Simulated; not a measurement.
# Li4In4S8, PBE: a self-consistent calculation at fixed positions

Program: an electronic-structure code (development build), plane waves with its own PAW datasets. The cell is disordered. It was generated, and needn't be a real material.

## Input

Lengths are in Å, energies in eV and positions fractional. Keys for the starting density, mixing and convergence are left out.

```yaml
crystal:
  lattice:
    - [6.97399, 0.374356, -1.840464]
    - [-0.630019, 7.260675, 0.277166]
    - [-0.746139, 0.969392, 8.002704]
  atoms:
    - { symbol: Li, position: [0.330361, 0.079232, 0.253092] }
    - { symbol: Li, position: [0.965812, 0.459884, 0.996193] }
    - { symbol: Li, position: [0.624432, 0.056084, 0.005733] }
    - { symbol: Li, position: [0.214055, 0.345399, 0.456114] }
    - { symbol: In, position: [0.322159, 0.73757, 0.04208] }
    - { symbol: In, position: [0.191982, 0.208827, 0.840238] }
    - { symbol: In, position: [0.873115, 0.879711, 0.819928] }
    - { symbol: In, position: [0.972568, 0.584804, 0.602897] }
    - { symbol: S, position: [0.548002, 0.543457, 0.404256] }
    - { symbol: S, position: [0.676481, 0.184547, 0.524141] }
    - { symbol: S, position: [0.394645, 0.709719, 0.704466] }
    - { symbol: S, position: [0.703783, 0.888274, 0.368838] }
    - { symbol: S, position: [0.110377, 0.959174, 0.489472] }
    - { symbol: S, position: [0.589358, 0.385252, 0.74441] }
    - { symbol: S, position: [0.727798, 0.371484, 0.222571] }
    - { symbol: S, position: [0.056861, 0.706426, 0.262804] }
kpoints:
  mp_grid: { grid: [3, 3, 3], shift: [0.5, 0.0, 0.5] }
magnetization:
  spin_polarized: false
scf:
  occupations: { method: fermi_dirac }
  lower_state_search: "off"
hamiltonian:
  pseudopotentials: { kind: paw }
  xc: pbe
basis:
  ecutwfc: 420
```

## Result

- Free energy: -30425.1787 eV per cell, -1901.5737 eV per atom (its zero depends on the PAW datasets)
- Energy extrapolated to zero smearing: -30425.0160 eV per cell
- Valence electrons: 112
- k-points at the start of the run: 14
- Spin: not polarised

Electrons near each atom are the smooth valence density's integral over a sphere (radii in Å: Li 1.40, In 1.40, S 1.32). The spheres may overlap, only waves up to 11 Å⁻¹ are summed, and the values aren't ionic charges.

| Atom | Electrons |
|---|---|
| Li 1 | 2.34 |
| Li 2 | 2.40 |
| Li 3 | 2.34 |
| Li 4 | 2.36 |
| In 5 | 11.26 |
| In 6 | 11.28 |
| In 7 | 11.27 |
| In 8 | 11.27 |
| S 9 | 4.98 |
| S 10 | 4.98 |
| S 11 | 4.97 |
| S 12 | 5.00 |
| S 13 | 5.00 |
| S 14 | 5.01 |
| S 15 | 4.96 |
| S 16 | 5.03 |

Long-wave Fourier components of the smooth valence density, as the integral over the cell of the density times exp(-iG·r), in electrons:

| h k l | d, Å | Re | Im |
|---|---|---|---|
| 0 0 1 | 7.530 | -3.85 | 14.4 |
| 0 1 0 | 7.193 | -2.96 | 13.5 |
| 1 0 0 | 6.805 | 9.27 | -2.52 |
| 1 0 -1 | 6.173 | -5.83 | -23.1 |
| 0 1 1 | 5.675 | 11.0 | 3.77 |
| 1 -1 -1 | 4.984 | 0.63 | -5.21 |
| 1 1 0 | 4.980 | 3.62 | 6.13 |
| 1 -1 0 | 4.907 | -0.77 | -6.77 |
| 0 1 -1 | 4.829 | 3.63 | 0.05 |
| 1 1 -1 | 4.433 | 8.31 | 1.87 |
| 1 0 1 | 4.376 | -2.20 | -1.07 |
| 1 1 1 | 3.922 | -0.47 | -12.9 |
| 1 0 -2 | 3.888 | -0.40 | -7.37 |
| 0 0 2 | 3.765 | -1.24 | 6.29 |

This state isn't known to be the ground state.
